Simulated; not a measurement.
# Na2O2Ru, PBE with spin-orbit coupling: a self-consistent calculation at fixed positions

Program: an electronic-structure code (development build), plane waves with its own PAW datasets. The cell is a known structure type with other elements put in, at an estimated volume. It was generated, and needn't be a real material.

## Input

Lengths are in Å, energies in eV and positions fractional. Keys for the starting density, mixing and convergence are left out.

```yaml
crystal:
  lattice:
    - [0.0, 3.283643, 0.0]
    - [3.283643, 0.0, 0.0]
    - [1.641821, 1.641821, -6.397956]
  atoms:
    - { symbol: Na, position: [0.325, 0.325, 0.35] }
    - { symbol: Na, position: [0.675, 0.675, 0.65] }
    - { symbol: O, position: [0.148, 0.148, 0.704] }
    - { symbol: O, position: [0.852, 0.852, 0.296] }
    - { symbol: Ru, position: [0.0, 0.0, 0.0] }
kpoints:
  mp_grid: { grid: [6, 6, 3], shift: [0.0, 0.0, 0.5] }
magnetization:
  noncollinear: true
  spin_orbit: true
scf:
  occupations: { method: fermi_dirac, width: 0.1303 }
hamiltonian:
  pseudopotentials: { kind: paw_fr }
  xc: pbe
basis:
  ecutwfc: 420
```

## Result

- Free energy: -9987.6411 eV per cell, -1997.5282 eV per atom (its zero depends on the PAW datasets)
- Energy extrapolated to zero smearing: -9987.4959 eV per cell
- Valence electrons: 46
- k-points at the start of the run: 34
- Spin: spinor wavefunctions, with every site's spin moment under 0.01 μB

Electrons near each atom are the smooth valence density's integral over a sphere (radii in Å: Na 1.40, O 0.95, Ru 1.40). The spheres may overlap, only waves up to 11 Å⁻¹ are summed, and the values aren't ionic charges.

| Atom | Electrons |
|---|---|
| Na 1 | 8.53 |
| Na 2 | 8.53 |
| O 3 | 5.65 |
| O 4 | 5.65 |
| Ru 5 | 15.19 |

Long-wave Fourier components of the smooth valence density, as its integral over the cell times exp(-iG·r), in electrons:

| h k l | d, Å | Re | Im |
|---|---|---|---|
| 0 0 1 | 6.398 | 1.25 | 0.00 |
| 0 0 2 | 3.199 | -1.82 | 0.00 |
| 0 1 1 | 3.181 | 9.29 | 0.00 |
| 1 0 1 | 3.181 | 9.29 | 0.00 |
| 0 1 0 | 3.181 | 9.29 | 0.00 |
| 1 0 0 | 3.181 | 9.29 | 0.00 |
| 0 1 2 | 2.602 | 13.0 | 0.00 |
| 0 1 -1 | 2.602 | 13.0 | 0.00 |
| 1 0 2 | 2.602 | 13.0 | 0.00 |
| 1 0 -1 | 2.602 | 13.0 | 0.00 |
| 1 1 1 | 2.322 | 26.1 | 0.00 |
| 1 -1 0 | 2.322 | 26.1 | 0.00 |
| 1 1 0 | 2.183 | -2.08 | 0.00 |
| 1 1 2 | 2.183 | -2.08 | 0.00 |

A later search on this cell and these settings reached a state 22 meV per atom lower, so the state above isn't the ground state.
